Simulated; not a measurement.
# Mo, a composed functional: a self-consistent calculation at fixed positions

Program: an electronic-structure code (development build), plane waves with its own PAW datasets. The cell matches entry 9008543 of the Crystallography Open Database, at 0.962 times its volume per atom.

## Input

Lengths are in Å, energies in eV and positions fractional. Keys for the starting density, mixing and convergence are left out.

```yaml
crystal:
  lattice:
    - [-1.55348246, 1.55348246, 1.55348246]
    - [1.55348246, -1.55348246, 1.55348246]
    - [1.55348246, 1.55348246, -1.55348246]
  atoms:
    - { symbol: Mo, position: [0.0, 0.0, 0.0], spin: 2.0 }
kpoints:
  mp_grid: { grid: [5, 5, 5], shift: [0, 0, 0] }
magnetization:
  spin_polarized: true
scf:
  occupations: { method: fermi_dirac }
hamiltonian:
  pseudopotentials: { kind: paw }
  xc: { preset: r2scan0, exx: 0.143 }
basis:
  ecutwfc: 500
```

## Result

The hybrid ran on the mesh above. Its free energy and density were then corrected to a 8×8×8 mesh, by adding the change that an r2SCAN run showed between the two meshes.

- Free energy: -4966.8515 eV per cell, -4966.8515 eV per atom (its zero depends on the PAW datasets)
- Valence electrons: 14
- k-points at the start of the run: 10
- Spin: collinear
- Total spin moment of the cell: about 0.1 μB

Electrons near each atom are the smooth valence density's integral over a sphere (radii in Å: Mo 1.40). The spheres may overlap, only waves up to 11 Å⁻¹ are summed, and the values aren't ionic charges. The spin moments are the program's own, from other spheres that don't overlap.

| Atom | Electrons | Spin moment, μB |
|---|---|---|
| Mo 1 | 12.97 | 0.14 |

Long-wave Fourier components of the smooth valence density, as its integral over the cell times exp(-iG·r), in electrons:

| h k l | d, Å | Re | Im |
|---|---|---|---|
| 0 0 1 | 2.197 | 5.05 | 0.00 |
| 0 1 0 | 2.197 | 5.05 | 0.00 |
| 0 1 -1 | 2.197 | 5.05 | 0.00 |
| 1 0 0 | 2.197 | 5.05 | 0.00 |
| 1 0 -1 | 2.197 | 5.05 | 0.00 |
| 1 -1 0 | 2.197 | 5.05 | 0.00 |
| 1 1 -1 | 1.554 | 2.37 | 0.00 |
| 1 -1 1 | 1.554 | 2.37 | 0.00 |
| 1 -1 -1 | 1.554 | 2.37 | 0.00 |
| 0 1 1 | 1.268 | 1.22 | 0.00 |
| 0 1 -2 | 1.268 | 1.22 | 0.00 |
| 1 0 1 | 1.268 | 1.22 | 0.00 |
| 1 0 -2 | 1.268 | 1.22 | 0.00 |
| 1 -2 0 | 1.268 | 1.22 | 0.00 |

This state isn't known to be the ground state.
